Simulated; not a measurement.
# Be3Te6, r2SCAN: a self-consistent calculation at fixed positions

Program: an electronic-structure code (development build), plane waves with its own PAW datasets. The cell is a known structure type with other elements put in, then strained and with its atoms displaced. It was generated, and needn't be a real material.

## Input

Lengths are in Å, energies in eV and positions fractional. Keys for the starting density, mixing and convergence are left out.

```yaml
crystal:
  lattice:
    - [6.77481, -0.11093, 0.079189]
    - [-3.483473, 5.672526, 0.042903]
    - [0.087584, 0.10536, 7.256715]
  atoms:
    - { symbol: Be, position: [0.475812, 0.008127, 0.328918] }
    - { symbol: Be, position: [0.989129, 0.468156, 0.653302] }
    - { symbol: Be, position: [0.529341, 0.545378, 0.005762] }
    - { symbol: Te, position: [0.406352, 0.269828, 0.219864] }
    - { symbol: Te, position: [0.741286, 0.179312, 0.558616] }
    - { symbol: Te, position: [0.849092, 0.56903, 0.886252] }
    - { symbol: Te, position: [0.266633, 0.423347, 0.766029] }
    - { symbol: Te, position: [0.151895, 0.740382, 0.458289] }
    - { symbol: Te, position: [0.598719, 0.869823, 0.108318] }
kpoints:
  mp_grid: { grid: [3, 3, 3], shift: [0.5, 0.5, 0.0] }
magnetization:
  spin_polarized: false
scf:
  occupations: { method: fermi_dirac }
  lower_state_search: "off"
hamiltonian:
  pseudopotentials: { kind: paw }
  xc: r2scan
basis:
  ecutwfc: 500
```

## Result

- Free energy: -42242.7961 eV per cell, -4693.6440 eV per atom (its zero depends on the PAW datasets)
- Energy extrapolated to zero smearing: -42242.6700 eV per cell
- Valence electrons: 102
- k-points at the start of the run: 14
- Spin: not polarised

Electrons near each atom are the smooth valence density's integral over a sphere (radii in Å: Be 1.31, Te 1.40). The spheres may overlap, only waves up to 11 Å⁻¹ are summed, and the values aren't ionic charges.

| Atom | Electrons |
|---|---|
| Be 1 | 2.74 |
| Be 2 | 3.49 |
| Be 3 | 2.73 |
| Te 4 | 14.21 |
| Te 5 | 14.32 |
| Te 6 | 14.16 |
| Te 7 | 14.12 |
| Te 8 | 14.29 |
| Te 9 | 14.24 |

Long-wave Fourier components of the smooth valence density, as its integral over the cell times exp(-iG·r), in electrons:

| h k l | d, Å | Re | Im |
|---|---|---|---|
| 0 0 1 | 7.253 | -1.18 | 1.85 |
| 1 -1 0 | 5.887 | -13.5 | -0.76 |
| 1 0 0 | 5.712 | -10.0 | 0.50 |
| 0 1 0 | 5.613 | -12.9 | -2.77 |
| 1 -1 1 | 4.583 | 14.9 | -1.33 |
| 1 0 1 | 4.568 | -15.8 | 28.9 |
| 1 -1 -1 | 4.558 | 29.8 | 4.75 |
| 0 1 1 | 4.504 | -5.13 | -14.7 |
| 1 0 -1 | 4.411 | -7.99 | -10.5 |
| 0 1 -1 | 4.376 | -11.5 | 28.3 |
| 0 0 2 | 3.626 | 0.61 | -3.83 |
| 2 -1 0 | 3.385 | -13.6 | -25.8 |
| 1 -2 0 | 3.323 | -11.2 | 21.8 |
| 1 1 0 | 3.229 | -10.9 | 21.7 |

This state isn't known to be the ground state.
